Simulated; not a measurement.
# Cl6Ir2, PBE +U with spin-orbit coupling: a self-consistent calculation at fixed positions

Program: an electronic-structure code (development build), plane waves with its own PAW datasets. The cell is a known structure type with other elements put in, then strained and with its atoms displaced. It was generated, and needn't be a real material.

## Input

Lengths are in Å, energies in eV and positions fractional. Keys for the starting density, mixing and convergence are left out.

```yaml
crystal:
  lattice:
    - [6.187096, -0.000405, -0.087833]
    - [-3.093899, 5.547853, 0.008651]
    - [-3.177406, 1.810596, 5.907846]
  atoms:
    - { symbol: Cl, position: [0.72091, 0.922244, 0.244287] }
    - { symbol: Cl, position: [0.086086, 0.575392, 0.23793] }
    - { symbol: Cl, position: [0.424572, 0.270309, 0.224142] }
    - { symbol: Cl, position: [0.277828, 0.077861, 0.755727] }
    - { symbol: Cl, position: [0.903665, 0.430346, 0.744845] }
    - { symbol: Cl, position: [0.576797, 0.726765, 0.761523] }
    - { symbol: Ir, position: [0.338984, 0.665228, 0.999287], spin: 1, spin_axis: [-0.4573, 0.26059, 0.85028] }
    - { symbol: Ir, position: [0.673205, 0.351866, 0.000399], spin: 1, spin_axis: [-0.4573, 0.26059, 0.85028] }
kpoints:
  mp_grid: { grid: [4, 4, 3], shift: [0.5, 0.0, 0.0] }
magnetization:
  noncollinear: true
  spin_orbit: true
scf:
  occupations: { method: fermi_dirac, width: 0.0158 }
hamiltonian:
  pseudopotentials: { kind: paw_fr }
  xc: pbe
  hubbard:
    projectors: all-electron-ortho-atomic
    sites: [{ species: Ir, l: d, u_eff: 2.64 }]
basis:
  ecutwfc: 420
```

## Result

- Free energy: -30411.7822 eV per cell, -3801.4728 eV per atom (its zero depends on the PAW datasets)
- Energy extrapolated to zero smearing: -30411.7822 eV per cell
- Valence electrons: 76
- k-points at the start of the run: 48
- Spin: spinor wavefunctions, with every site's spin moment under 0.01 μB

Electrons near each atom are the smooth valence density's integral over a sphere (radii in Å: Cl 1.28, Ir 1.40). The spheres may overlap, only waves up to 11 Å⁻¹ are summed, and the values aren't ionic charges.

| Atom | Electrons |
|---|---|
| Cl 1 | 6.15 |
| Cl 2 | 6.18 |
| Cl 3 | 6.21 |
| Cl 4 | 6.15 |
| Cl 5 | 6.14 |
| Cl 6 | 6.20 |
| Ir 7 | 15.62 |
| Ir 8 | 15.70 |

Eigenvalues of the Hubbard occupation matrices (spin and orbital together):

- Ir 7 5d: 0.40 0.41 0.41 0.41 0.99 0.99 0.99 0.99 0.99 0.99
- Ir 8 5d: 0.41 0.41 0.42 0.42 0.99 0.99 0.99 0.99 0.99 0.99

Long-wave Fourier components of the smooth valence density, as its integral over the cell times exp(-iG·r), in electrons:

| h k l | d, Å | Re | Im |
|---|---|---|---|
| 0 0 1 | 5.873 | 31.0 | 0.13 |
| 0 1 0 | 5.311 | -17.1 | 0.98 |
| 1 -1 -1 | 5.193 | -14.5 | -0.77 |
| 1 0 0 | 5.120 | -16.1 | 0.87 |
| 1 0 -1 | 4.670 | -14.0 | 0.15 |
| 0 1 1 | 4.667 | -15.4 | 0.36 |
| 1 -1 0 | 4.569 | -12.8 | -0.78 |
| 0 1 -1 | 3.472 | -11.6 | 0.65 |
| 1 -1 -2 | 3.446 | -7.68 | -0.31 |
| 1 0 1 | 3.363 | -11.5 | -0.08 |
| 1 -2 -1 | 3.175 | 8.83 | 1.66 |
| 1 1 0 | 3.174 | 9.70 | -1.98 |
| 2 -1 -1 | 3.093 | 10.3 | -0.37 |
| 1 0 -2 | 2.994 | -8.08 | 0.19 |

This state isn't known to be the ground state.
